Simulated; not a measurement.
# Tl8H4, r2SCAN: a self-consistent calculation at fixed positions

Program: an electronic-structure code (development build), plane waves with its own PAW datasets. The cell is a known structure type with other elements put in, at an estimated volume. It was generated, and needn't be a real material.

## Input

Lengths are in Å, energies in eV and positions fractional. Keys for the starting density, mixing and convergence are left out.

```yaml
crystal:
  lattice:
    - [5.568382, 0.0, 0.0]
    - [0.0, 9.829486, 0.0]
    - [0.0, 0.0, 7.184546]
  atoms:
    - { symbol: Tl, position: [0.25, 0.709, 0.99] }
    - { symbol: Tl, position: [0.25, 0.791, 0.49] }
    - { symbol: Tl, position: [0.75, 0.291, 0.01] }
    - { symbol: Tl, position: [0.75, 0.209, 0.51] }
    - { symbol: Tl, position: [0.25, 0.42, 0.671] }
    - { symbol: Tl, position: [0.25, 0.08, 0.171] }
    - { symbol: Tl, position: [0.75, 0.58, 0.329] }
    - { symbol: Tl, position: [0.75, 0.92, 0.829] }
    - { symbol: H, position: [0.25, 0.418, 0.226] }
    - { symbol: H, position: [0.25, 0.082, 0.726] }
    - { symbol: H, position: [0.75, 0.582, 0.774] }
    - { symbol: H, position: [0.75, 0.918, 0.274] }
kpoints:
  mp_grid: { grid: [3, 2, 3], shift: [0.0, 0.0, 0.0] }
magnetization:
  spin_polarized: false
scf:
  occupations: { method: fermi_dirac }
  lower_state_search: "off"
hamiltonian:
  pseudopotentials: { kind: paw }
  xc: r2scan
basis:
  ecutwfc: 500
```

## Result

- Free energy: -91724.5442 eV per cell, -7643.7120 eV per atom (its zero depends on the PAW datasets)
- Energy extrapolated to zero smearing: -91724.4159 eV per cell
- Valence electrons: 108
- k-points at the start of the run: 8
- Spin: not polarised

Electrons near each atom are the smooth valence density's integral over a sphere (radii in Å: Tl 1.40, H 0.66). The spheres may overlap, only waves up to 11 Å⁻¹ are summed, and the values aren't ionic charges.

| Atom | Electrons |
|---|---|
| Tl 1 | 11.14 |
| Tl 2 | 11.14 |
| Tl 3 | 11.14 |
| Tl 4 | 11.14 |
| Tl 5 | 11.12 |
| Tl 6 | 11.12 |
| Tl 7 | 11.12 |
| Tl 8 | 11.12 |
| H 9 | 0.51 |
| H 10 | 0.51 |
| H 11 | 0.51 |
| H 12 | 0.51 |

Long-wave Fourier components of the smooth valence density, as its integral over the cell times exp(-iG·r), in electrons:

| h k l | d, Å | Re | Im |
|---|---|---|---|
| 0 1 1 | 5.800 | 6.39 | 0.00 |
| 0 1 -1 | 5.800 | 6.39 | 0.00 |
| 0 2 0 | 4.915 | -11.3 | 0.00 |
| 1 1 0 | 4.845 | 17.2 | 0.00 |
| 1 -1 0 | 4.845 | -17.2 | 0.00 |
| 0 2 1 | 4.056 | -22.1 | 0.00 |
| 0 2 -1 | 4.056 | 22.1 | 0.00 |
| 1 1 1 | 4.017 | -24.6 | 0.00 |
| 1 1 -1 | 4.017 | 24.6 | 0.00 |
| 1 -1 1 | 4.017 | -24.6 | 0.00 |
| 1 -1 -1 | 4.017 | 24.6 | 0.00 |
| 0 0 2 | 3.592 | 11.0 | 0.00 |
| 0 1 2 | 3.374 | -16.7 | 0.00 |
| 0 1 -2 | 3.374 | 16.7 | 0.00 |

This state isn't known to be the ground state.
